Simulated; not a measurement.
# TaCrN2, LDA with spin-orbit coupling: a self-consistent calculation at fixed positions

Program: an electronic-structure code (development build), plane waves with its own PAW datasets. The cell is a known structure type with other elements put in, at an estimated volume. It was generated, and needn't be a real material.

## Input

Lengths are in Å, energies in eV and positions fractional. Keys for the starting density, mixing and convergence are left out.

```yaml
crystal:
  lattice:
    - [3.105343, 0.0, 0.0]
    - [-1.552672, 2.68931, 0.0]
    - [0.0, -1.79287, 5.755847]
  atoms:
    - { symbol: Ta, position: [0.5, 0.0, 0.5] }
    - { symbol: Cr, position: [0.0, 0.0, 0.0], spin: 3, spin_axis: [0.0, -0.29739, 0.95475] }
    - { symbol: "N", position: [0.119, 0.238, 0.357] }
    - { symbol: "N", position: [0.881, 0.762, 0.643] }
kpoints:
  mp_grid: { grid: [7, 7, 3], shift: [0.0, 0.5, 0.5] }
magnetization:
  noncollinear: true
  spin_orbit: true
scf:
  occupations: { method: cold, width: 0.0878 }
hamiltonian:
  pseudopotentials: { kind: paw_fr }
  xc: lda
basis:
  ecutwfc: 420
```

## Result

- Free energy: -13775.5572 eV per cell, -3443.8893 eV per atom (its zero depends on the PAW datasets)
- Energy extrapolated to zero smearing: -13775.5579 eV per cell
- Valence electrons: 37
- k-points at the start of the run: 44
- Spin: spinor wavefunctions
- Total spin moment of the cell: about (0.0, -3.1, 0.1) μB

Electrons near each atom are the smooth valence density's integral over a sphere (radii in Å: Ta 1.40, Cr 1.40, N 1.02). The spheres may overlap, only waves up to 11 Å⁻¹ are summed, and the values aren't ionic charges. The spin moments are the program's own, under a smooth weight round each atom that overlaps its neighbours', so an atom can show some of a neighbour's spin and they needn't add up to the total.

| Atom | Electrons | Spin moment (x, y, z), μB |
|---|---|---|
| Ta 1 | 12.47 | 0.00, -0.03, 0.00 |
| Cr 2 | 13.21 | 0.00, -2.61, 0.09 |
| N 3 | 5.27 | 0.00, -0.12, 0.00 |
| N 4 | 5.27 | 0.00, -0.12, 0.00 |

Long-wave Fourier components of the smooth valence density, as its integral over the cell times exp(-iG·r), in electrons:

| h k l | d, Å | Re | Im |
|---|---|---|---|
| 0 0 1 | 5.756 | -3.81 | 0.00 |
| 0 0 2 | 2.878 | 13.8 | 0.00 |
| 0 1 -1 | 2.657 | 7.57 | 0.00 |
| 1 0 0 | 2.657 | 7.56 | 0.00 |
| 1 -1 0 | 2.657 | 7.56 | 0.00 |
| 0 1 0 | 2.568 | 14.1 | 0.00 |
| 1 0 -1 | 2.568 | 14.1 | 0.00 |
| 1 -1 1 | 2.568 | 14.1 | 0.00 |
| 0 1 -2 | 2.283 | 6.85 | 0.00 |
| 1 -1 -1 | 2.283 | 6.85 | 0.00 |
| 1 0 1 | 2.283 | 6.85 | 0.00 |
| 0 1 1 | 2.122 | -0.76 | 0.00 |
| 1 -1 2 | 2.122 | -0.77 | 0.00 |
| 1 0 -2 | 2.122 | -0.77 | 0.00 |

This state isn't known to be the ground state.
